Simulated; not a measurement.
# Cu2S2, PBE0: a self-consistent calculation at fixed positions

Program: an electronic-structure code (development build), plane waves with its own PAW datasets. The cell is a known structure type with other elements put in, at an estimated volume. It was generated, and needn't be a real material.

## Input

Lengths are in Å, energies in eV and positions fractional. Keys for the starting density, mixing and convergence are left out.

```yaml
crystal:
  lattice:
    - [2.829937, 0.0, 0.0]
    - [0.0, 3.66979, 0.0]
    - [0.0, 0.0, 6.262378]
  atoms:
    - { symbol: Cu, position: [0.0, 0.5, 0.449] }
    - { symbol: Cu, position: [0.5, 0.0, 0.551] }
    - { symbol: S, position: [0.0, 0.0, 0.223] }
    - { symbol: S, position: [0.5, 0.5, 0.777] }
kpoints:
  mp_grid: { grid: [4, 3, 2], shift: [0, 0, 0] }
magnetization:
  spin_polarized: false
scf:
  occupations: { method: fermi_dirac, width: 0.0595 }
hamiltonian:
  pseudopotentials: { kind: paw }
  xc: pbe0
basis:
  ecutwfc: 420
```

## Result

The hybrid ran on the mesh above. Its free energy and density were then corrected to a 6×5×3 mesh, by adding the change that a PBE run showed between the two meshes.

- Free energy: -15053.2582 eV per cell, -3763.3145 eV per atom (its zero depends on the PAW datasets)
- Valence electrons: 50
- k-points at the start of the run: 12
- Spin: not polarised

Electrons near each atom are the smooth valence density's integral over a sphere (radii in Å: Cu 1.40, S 1.32). The spheres may overlap, only waves up to 11 Å⁻¹ are summed, and the values aren't ionic charges.

| Atom | Electrons |
|---|---|
| Cu 1 | 18.97 |
| Cu 2 | 18.97 |
| S 3 | 5.22 |
| S 4 | 5.22 |

Long-wave Fourier components of the smooth valence density, as the integral over the cell of the density times exp(-iG·r), in electrons:

| h k l | d, Å | Re | Im |
|---|---|---|---|
| 0 0 1 | 6.262 | -31.9 | 0.00 |
| 0 1 1 | 3.166 | 0.00 | 3.96 |
| 0 1 -1 | 3.166 | 0.00 | -3.96 |
| 0 0 2 | 3.131 | 18.7 | 0.00 |
| 1 0 1 | 2.579 | 0.00 | -12.3 |
| 1 0 -1 | 2.579 | 0.00 | 12.3 |
| 0 1 2 | 2.382 | 0.00 | -16.4 |
| 0 1 -2 | 2.382 | 0.00 | 16.4 |
| 1 1 0 | 2.241 | -22.3 | 0.00 |
| 1 -1 0 | 2.241 | -22.3 | 0.00 |
| 1 1 1 | 2.110 | 22.9 | 0.00 |
| 1 1 -1 | 2.110 | 22.9 | 0.00 |
| 1 -1 1 | 2.110 | 22.9 | 0.00 |
| 1 -1 -1 | 2.110 | 22.9 | 0.00 |

This state isn't known to be the ground state.
